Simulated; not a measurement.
# Sn2ZnNa6N, PBE: a self-consistent calculation at fixed positions

Program: an electronic-structure code (development build), plane waves with its own PAW datasets. The cell is a crystal's, with a point defect. It was generated, and needn't be a real material.

## Input

Lengths are in Å, energies in eV and positions fractional. Keys for the starting density, mixing and convergence are left out.

```yaml
crystal:
  lattice:
    - [-0.025347, 5.68401, -0.007786]
    - [5.235742, -2.865338, 0.014822]
    - [1.335711, 0.007065, -9.482764]
  atoms:
    - { symbol: Sn, position: [0.13415, 0.277977, 0.752419] }
    - { symbol: Sn, position: [0.854987, 0.718497, 0.248894] }
    - { symbol: Zn, position: [0.004386, 0.999894, 0.997459] }
    - { symbol: Na, position: [0.468634, 0.949491, 0.71903] }
    - { symbol: Na, position: [0.538552, 0.064381, 0.272408] }
    - { symbol: Na, position: [0.290163, 0.577338, 0.072212] }
    - { symbol: Na, position: [0.704555, 0.406143, 0.930454] }
    - { symbol: Na, position: [0.172104, 0.354285, 0.411131] }
    - { symbol: Na, position: [0.833502, 0.661293, 0.591257] }
    - { symbol: "N", position: [0.313526, 0.743915, 0.486414] }
kpoints:
  mp_grid: { grid: [4, 4, 2], shift: [0.5, 0.0, 0.5] }
magnetization:
  spin_polarized: false
scf:
  occupations: { method: fermi_dirac }
  lower_state_search: "off"
hamiltonian:
  pseudopotentials: { kind: paw }
  xc: pbe
basis:
  ecutwfc: 420
```

## Result

- Free energy: -24668.1146 eV per cell, -2466.8115 eV per atom (its zero depends on the PAW datasets)
- Energy extrapolated to zero smearing: -24668.0201 eV per cell
- Valence electrons: 99
- k-points at the start of the run: 16
- Spin: not polarised

Electrons near each atom are the smooth valence density's integral over a sphere (radii in Å: Sn 1.40, Zn 1.40, Na 1.40, N 1.02). The spheres may overlap, only waves up to 11 Å⁻¹ are summed, and the values aren't ionic charges.

| Atom | Electrons |
|---|---|
| Sn 1 | 12.19 |
| Sn 2 | 12.16 |
| Zn 3 | 11.13 |
| Na 4 | 8.23 |
| Na 5 | 8.25 |
| Na 6 | 8.24 |
| Na 7 | 8.25 |
| Na 8 | 8.31 |
| Na 9 | 8.20 |
| N 10 | 4.35 |

Long-wave Fourier components of the smooth valence density, as its integral over the cell times exp(-iG·r), in electrons:

| h k l | d, Å | Re | Im |
|---|---|---|---|
| 0 0 1 | 9.486 | 4.97 | -0.32 |
| 0 1 0 | 5.173 | -1.64 | 3.66 |
| 1 -1 0 | 5.001 | 7.90 | 2.03 |
| 1 0 0 | 4.962 | 11.2 | -3.90 |
| 0 1 1 | 4.829 | 16.9 | -4.48 |
| 0 0 2 | 4.743 | -5.69 | 0.26 |
| 1 -1 -1 | 4.546 | 12.5 | -2.48 |
| 1 0 1 | 4.526 | 10.7 | 4.93 |
| 1 -1 1 | 4.311 | 2.63 | -2.00 |
| 0 1 -1 | 4.300 | -9.29 | -6.55 |
| 1 0 -1 | 4.279 | -1.28 | 2.92 |
| 0 1 2 | 3.763 | 6.64 | 3.62 |
| 1 -1 -2 | 3.557 | 8.24 | 1.83 |
| 1 0 2 | 3.552 | 9.93 | -4.27 |

This state isn't known to be the ground state.
